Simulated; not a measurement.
# Zn2Pd2, PBE: a self-consistent calculation at fixed positions

Program: an electronic-structure code (development build), plane waves with its own PAW datasets. The cell matches entry 1538775 of the Crystallography Open Database, at 1.020 times its volume per atom.

## Input

Lengths are in Å, energies in eV and positions fractional. Keys for the starting density, mixing and convergence are left out.

```yaml
crystal:
  lattice:
    - [4.12664, 0.0, 0.0]
    - [0.0, 4.12664, 0.0]
    - [0.0, 0.0, 3.367741]
  atoms:
    - { symbol: Zn, position: [0.0, 0.5, 0.5] }
    - { symbol: Zn, position: [0.5, 0.0, 0.5] }
    - { symbol: Pd, position: [0.0, 0.0, 0.0] }
    - { symbol: Pd, position: [0.5, 0.5, 0.0] }
kpoints:
  mp_grid: { grid: [4, 4, 5], shift: [0.0, 0.0, 0.0] }
magnetization:
  spin_polarized: false
scf:
  occupations: { method: fermi_dirac }
  lower_state_search: "off"
hamiltonian:
  pseudopotentials: { kind: paw }
  xc: pbe
basis:
  ecutwfc: 420
```

## Result

- Free energy: -20586.0944 eV per cell, -5146.5236 eV per atom (its zero depends on the PAW datasets)
- Energy extrapolated to zero smearing: -20586.0823 eV per cell
- Valence electrons: 60
- k-points at the start of the run: 18
- Spin: not polarised

Electrons near each atom are the smooth valence density's integral over a sphere (radii in Å: Zn 1.40, Pd 1.40). The spheres may overlap, only waves up to 11 Å⁻¹ are summed, and the values aren't ionic charges.

| Atom | Electrons |
|---|---|
| Zn 1 | 11.41 |
| Zn 2 | 11.41 |
| Pd 3 | 17.46 |
| Pd 4 | 17.46 |

Long-wave Fourier components of the smooth valence density, as its integral over the cell times exp(-iG·r), in electrons:

| h k l | d, Å | Re | Im |
|---|---|---|---|
| 0 0 1 | 3.368 | 7.46 | 0.00 |
| 1 1 0 | 2.918 | 6.18 | 0.00 |
| 1 -1 0 | 2.918 | 6.18 | 0.00 |
| 1 1 1 | 2.205 | 30.7 | 0.00 |
| 1 1 -1 | 2.205 | 30.7 | 0.00 |
| 1 -1 1 | 2.205 | 30.7 | 0.00 |
| 1 -1 -1 | 2.205 | 30.7 | 0.00 |
| 0 2 0 | 2.063 | 28.5 | 0.00 |
| 2 0 0 | 2.063 | 28.5 | 0.00 |
| 0 2 1 | 1.759 | 0.54 | 0.00 |
| 0 2 -1 | 1.759 | 0.54 | 0.00 |
| 2 0 1 | 1.759 | 0.54 | 0.00 |
| 2 0 -1 | 1.759 | 0.54 | 0.00 |
| 0 0 2 | 1.684 | 21.8 | 0.00 |

This state isn't known to be the ground state.
